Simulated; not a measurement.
# Ir2B3Ba, r2SCAN: a self-consistent calculation at fixed positions

Program: an electronic-structure code (development build), plane waves with its own PAW datasets. The cell is a crystal's, with a point defect. It was generated, and needn't be a real material.

## Input

Lengths are in Å, energies in eV and positions fractional. Keys for the starting density, mixing and convergence are left out.

```yaml
crystal:
  lattice:
    - [0.056782, 4.069695, 0.046612]
    - [4.17103, 0.056782, 0.006739]
    - [2.104138, 1.995678, -5.961605]
  atoms:
    - { symbol: Ir, position: [0.739938, 0.220873, 0.515539] }
    - { symbol: Ir, position: [0.250038, 0.734529, 0.49088] }
    - { symbol: B, position: [0.395731, 0.401994, 0.205799] }
    - { symbol: B, position: [0.586364, 0.608219, 0.770657] }
    - { symbol: Ba, position: [0.002004, 0.014831, 0.022762] }
    - { symbol: B, position: [0.228889, 0.256249, 0.515646] }
kpoints:
  mp_grid: { grid: [5, 5, 3], shift: [0.5, 0.5, 0.0] }
magnetization:
  spin_polarized: false
scf:
  occupations: { method: fermi_dirac }
  lower_state_search: "off"
hamiltonian:
  pseudopotentials: { kind: paw }
  xc: r2scan
basis:
  ecutwfc: 500
```

## Result

- Free energy: -30328.8430 eV per cell, -5054.8072 eV per atom (its zero depends on the PAW datasets)
- Energy extrapolated to zero smearing: -30328.7910 eV per cell
- Valence electrons: 53
- k-points at the start of the run: 38
- Spin: not polarised

Electrons near each atom are the smooth valence density's integral over a sphere (radii in Å: Ir 1.40, B 1.15, Ba 1.40). The spheres may overlap, only waves up to 11 Å⁻¹ are summed, and the values aren't ionic charges.

| Atom | Electrons |
|---|---|
| Ir 1 | 16.09 |
| Ir 2 | 16.06 |
| B 3 | 2.39 |
| B 4 | 2.19 |
| Ba 5 | 7.41 |
| B 6 | 3.59 |

Long-wave Fourier components of the smooth valence density, as its integral over the cell times exp(-iG·r), in electrons:

| h k l | d, Å | Re | Im |
|---|---|---|---|
| 0 0 1 | 5.987 | -23.6 | -0.14 |
| 0 1 0 | 3.941 | 3.15 | -2.15 |
| 0 1 1 | 3.934 | 3.35 | 0.65 |
| 1 0 0 | 3.878 | 1.50 | -2.12 |
| 1 0 1 | 3.825 | 1.14 | 0.72 |
| 0 0 2 | 2.994 | 21.7 | -2.39 |
| 1 1 1 | 2.953 | -12.4 | -3.54 |
| 0 1 -1 | 2.887 | 1.77 | 0.91 |
| 1 0 -1 | 2.882 | 5.73 | 1.68 |
| 0 1 2 | 2.879 | 1.51 | -2.41 |
| 1 -1 0 | 2.873 | -12.2 | 2.82 |
| 1 0 2 | 2.817 | 6.21 | -1.85 |
| 1 1 0 | 2.668 | 19.4 | 2.73 |
| 1 1 2 | 2.629 | 18.5 | 1.37 |

This state isn't known to be the ground state.
